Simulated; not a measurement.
# Fe4Co4Ge4, PBE: a self-consistent calculation at fixed positions

Program: an electronic-structure code (development build), plane waves with its own PAW datasets. The cell is a known structure type with other elements put in, at an estimated volume. It was generated, and needn't be a real material.

## Input

Lengths are in Å, energies in eV and positions fractional. Keys for the starting density, mixing and convergence are left out.

```yaml
crystal:
  lattice:
    - [6.016363, 0.0, 0.0]
    - [0.0, 3.634313, 0.0]
    - [0.0, 0.0, 6.928276]
  atoms:
    - { symbol: Fe, position: [0.025, 0.25, 0.82161] }
    - { symbol: Fe, position: [0.475, 0.75, 0.32161] }
    - { symbol: Fe, position: [0.525, 0.25, 0.67839] }
    - { symbol: Fe, position: [0.975, 0.75, 0.17839] }
    - { symbol: Co, position: [0.14461, 0.25, 0.4399] }
    - { symbol: Co, position: [0.35539, 0.75, 0.9399] }
    - { symbol: Co, position: [0.64461, 0.25, 0.0601] }
    - { symbol: Co, position: [0.85539, 0.75, 0.5601] }
    - { symbol: Ge, position: [0.2666, 0.25, 0.1243] }
    - { symbol: Ge, position: [0.2334, 0.75, 0.6243] }
    - { symbol: Ge, position: [0.7666, 0.25, 0.3757] }
    - { symbol: Ge, position: [0.7334, 0.75, 0.8757] }
kpoints:
  mp_grid: { grid: [3, 5, 3], shift: [0.5, 0.0, 0.5] }
magnetization:
  spin_polarized: false
scf:
  occupations: { method: fermi_dirac }
  lower_state_search: "off"
hamiltonian:
  pseudopotentials: { kind: paw }
  xc: pbe
basis:
  ecutwfc: 420
```

## Result

- Free energy: -55605.3040 eV per cell, -4633.7753 eV per atom (its zero depends on the PAW datasets)
- Energy extrapolated to zero smearing: -55604.8958 eV per cell
- Valence electrons: 188
- k-points at the start of the run: 12
- Spin: not polarised

Electrons near each atom are the smooth valence density's integral over a sphere (radii in Å: Fe 1.40, Co 1.39, Ge 1.40). The spheres may overlap, only waves up to 11 Å⁻¹ are summed, and the values aren't ionic charges.

| Atom | Electrons |
|---|---|
| Fe 1 | 15.62 |
| Fe 2 | 15.62 |
| Fe 3 | 15.62 |
| Fe 4 | 15.62 |
| Co 5 | 17.17 |
| Co 6 | 17.17 |
| Co 7 | 17.17 |
| Co 8 | 17.17 |
| Ge 9 | 13.60 |
| Ge 10 | 13.60 |
| Ge 11 | 13.60 |
| Ge 12 | 13.60 |

Long-wave Fourier components of the smooth valence density, as the integral over the cell of the density times exp(-iG·r), in electrons:

| h k l | d, Å | Re | Im |
|---|---|---|---|
| 1 0 1 | 4.543 | -13.8 | 0.00 |
| 1 0 -1 | 4.543 | -13.8 | 0.00 |
| 0 0 2 | 3.464 | 9.09 | 0.00 |
| 0 1 1 | 3.218 | -4.78 | 0.00 |
| 0 1 -1 | 3.218 | 4.78 | 0.00 |
| 2 0 0 | 3.008 | -6.58 | 0.00 |
| 1 0 2 | 3.002 | -5.49 | 0.00 |
| 1 0 -2 | 3.002 | 5.49 | 0.00 |
| 1 1 1 | 2.838 | 6.45 | 0.00 |
| 1 1 -1 | 2.838 | 6.45 | 0.00 |
| 1 -1 1 | 2.838 | -6.45 | 0.00 |
| 1 -1 -1 | 2.838 | -6.45 | 0.00 |
| 2 0 1 | 2.759 | 0.22 | 0.00 |
| 2 0 -1 | 2.759 | -0.22 | 0.00 |

This state isn't known to be the ground state. Spin polarisation was switched off, and a magnetic state may lie much lower.
